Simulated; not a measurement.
# Pt6Al2P4, r2SCAN: a self-consistent calculation at fixed positions

Program: an electronic-structure code (development build), plane waves with its own PAW datasets. The cell is a known structure type with other elements put in, at an estimated volume, with no exact symmetry. It was generated, and needn't be a real material.

## Input

Lengths are in Å, energies in eV and positions fractional. Keys for the starting density, mixing and convergence are left out.

```yaml
crystal:
  lattice:
    - [-0.02654584, 0.08003675, 5.93249537]
    - [6.43976023, -0.01341782, -0.02958567]
    - [3.22008378, 6.21254698, -2.89415503]
  atoms:
    - { symbol: Pt, position: [0.283905, 0.515297, 0.009955] }
    - { symbol: Pt, position: [0.744111, 0.530151, 0.970335] }
    - { symbol: Al, position: [0.278028, 0.944302, 0.016846] }
    - { symbol: Al, position: [0.722859, 0.975898, 0.992473] }
    - { symbol: P, position: [0.151536, 0.101219, 0.244844] }
    - { symbol: P, position: [0.882026, 0.904523, 0.787735] }
    - { symbol: P, position: [0.417573, 0.337994, 0.784051] }
    - { symbol: P, position: [0.613631, 0.689854, 0.23558] }
    - { symbol: Pt, position: [0.277259, 0.988751, 0.592156] }
    - { symbol: Pt, position: [0.640695, 0.996111, 0.383521] }
    - { symbol: Pt, position: [0.211213, 0.63225, 0.397565] }
    - { symbol: Pt, position: [0.778949, 0.400994, 0.599321] }
kpoints:
  mp_grid: { grid: [4, 3, 3], shift: [0.5, 0.5, 0.5] }
magnetization:
  spin_polarized: false
scf:
  occupations: { method: cold, width: 0.1976 }
  lower_state_search: "off"
hamiltonian:
  pseudopotentials: { kind: paw }
  xc: r2scan
basis:
  ecutwfc: 500
```

## Result

- Free energy: -79333.8020 eV per cell, -6611.1502 eV per atom (its zero depends on the PAW datasets)
- Energy extrapolated to zero smearing: -79333.8048 eV per cell
- Valence electrons: 134
- k-points at the start of the run: 18
- Spin: not polarised

Electrons near each atom are the smooth valence density's integral over a sphere (radii in Å: Pt 1.40, Al 1.40, P 1.39). The spheres may overlap, only waves up to 11 Å⁻¹ are summed, and the values aren't ionic charges.

| Atom | Electrons |
|---|---|
| Pt 1 | 16.74 |
| Pt 2 | 16.78 |
| Al 3 | 2.34 |
| Al 4 | 2.31 |
| P 5 | 4.56 |
| P 6 | 4.54 |
| P 7 | 4.39 |
| P 8 | 4.81 |
| Pt 9 | 16.84 |
| Pt 10 | 16.71 |
| Pt 11 | 16.71 |
| Pt 12 | 16.72 |

Long-wave Fourier components of the smooth valence density, as its integral over the cell times exp(-iG·r), in electrons:

| h k l | d, Å | Re | Im |
|---|---|---|---|
| 0 0 1 | 6.258 | -13.1 | -0.54 |
| 0 1 0 | 5.735 | -16.5 | 9.47 |
| 0 1 1 | 5.717 | -18.8 | -3.14 |
| 1 0 0 | 5.417 | -11.4 | -2.59 |
| 1 0 -1 | 5.303 | 6.31 | -0.83 |
| 1 -1 -1 | 4.382 | 3.72 | 0.32 |
| 1 1 0 | 4.343 | 4.84 | -4.80 |
| 1 -1 0 | 3.629 | -18.2 | -5.13 |
| 1 1 1 | 3.597 | 18.8 | 9.34 |
| 1 -1 -2 | 3.551 | 16.0 | 1.06 |
| 1 1 -1 | 3.539 | -20.5 | 0.23 |
| 0 1 -1 | 3.508 | -37.5 | 5.84 |
| 0 1 2 | 3.495 | -37.7 | 4.21 |
| 1 0 1 | 3.457 | -5.29 | 6.95 |

This state isn't known to be the ground state.
